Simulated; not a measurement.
# TlLu3, PBE: a self-consistent calculation at fixed positions

Program: an electronic-structure code (development build), plane waves with its own PAW datasets. The cell is a known structure type with other elements put in, at an estimated volume. It was generated, and needn't be a real material.

## Input

Lengths are in Å, energies in eV and positions fractional. Keys for the starting density, mixing and convergence are left out.

```yaml
crystal:
  lattice:
    - [0.0, 3.872796, 3.872796]
    - [3.872796, 0.0, 3.872796]
    - [3.872796, 3.872796, 0.0]
  atoms:
    - { symbol: Tl, position: [0.0, 0.0, 0.0] }
    - { symbol: Lu, position: [0.25, 0.25, 0.25] }
    - { symbol: Lu, position: [0.75, 0.75, 0.75] }
    - { symbol: Lu, position: [0.5, 0.5, 0.5] }
kpoints:
  mp_grid: { grid: [4, 4, 4], shift: [0.0, 0.0, 0.0] }
magnetization:
  spin_polarized: false
scf:
  occupations: { method: methfessel_paxton, width: 0.1723 }
  lower_state_search: "off"
hamiltonian:
  pseudopotentials: { kind: paw }
  xc: pbe
basis:
  ecutwfc: 420
```

## Result

- Free energy: -55641.2328 eV per cell, -13910.3082 eV per atom (its zero depends on the PAW datasets)
- Energy extrapolated to zero smearing: -55641.2251 eV per cell
- Valence electrons: 88
- k-points at the start of the run: 8
- Spin: not polarised

Electrons near each atom are the smooth valence density's integral over a sphere (radii in Å: Tl 1.40, Lu 1.40). The spheres may overlap, only waves up to 11 Å⁻¹ are summed, and the values aren't ionic charges.

| Atom | Electrons |
|---|---|
| Tl 1 | 11.29 |
| Lu 2 | 22.78 |
| Lu 3 | 22.78 |
| Lu 4 | 22.84 |

Long-wave Fourier components of the smooth valence density, as its integral over the cell times exp(-iG·r), in electrons:

| h k l | d, Å | Re | Im |
|---|---|---|---|
| 0 0 1 | 4.472 | -10.9 | 0.00 |
| 0 1 0 | 4.472 | -10.9 | 0.00 |
| 1 0 0 | 4.472 | -10.9 | 0.00 |
| 1 1 1 | 4.472 | -10.9 | 0.00 |
| 0 1 1 | 3.873 | -10.7 | 0.00 |
| 1 0 1 | 3.873 | -10.7 | 0.00 |
| 1 1 0 | 3.873 | -10.7 | 0.00 |
| 0 1 -1 | 2.739 | 54.7 | 0.00 |
| 1 0 -1 | 2.739 | 54.7 | 0.00 |
| 1 1 2 | 2.739 | 54.7 | 0.00 |
| 1 2 1 | 2.739 | 54.7 | 0.00 |
| 1 -1 0 | 2.739 | 54.7 | 0.00 |
| 2 1 1 | 2.739 | 54.7 | 0.00 |
| 0 1 2 | 2.335 | -9.58 | 0.00 |

This state isn't known to be the ground state.
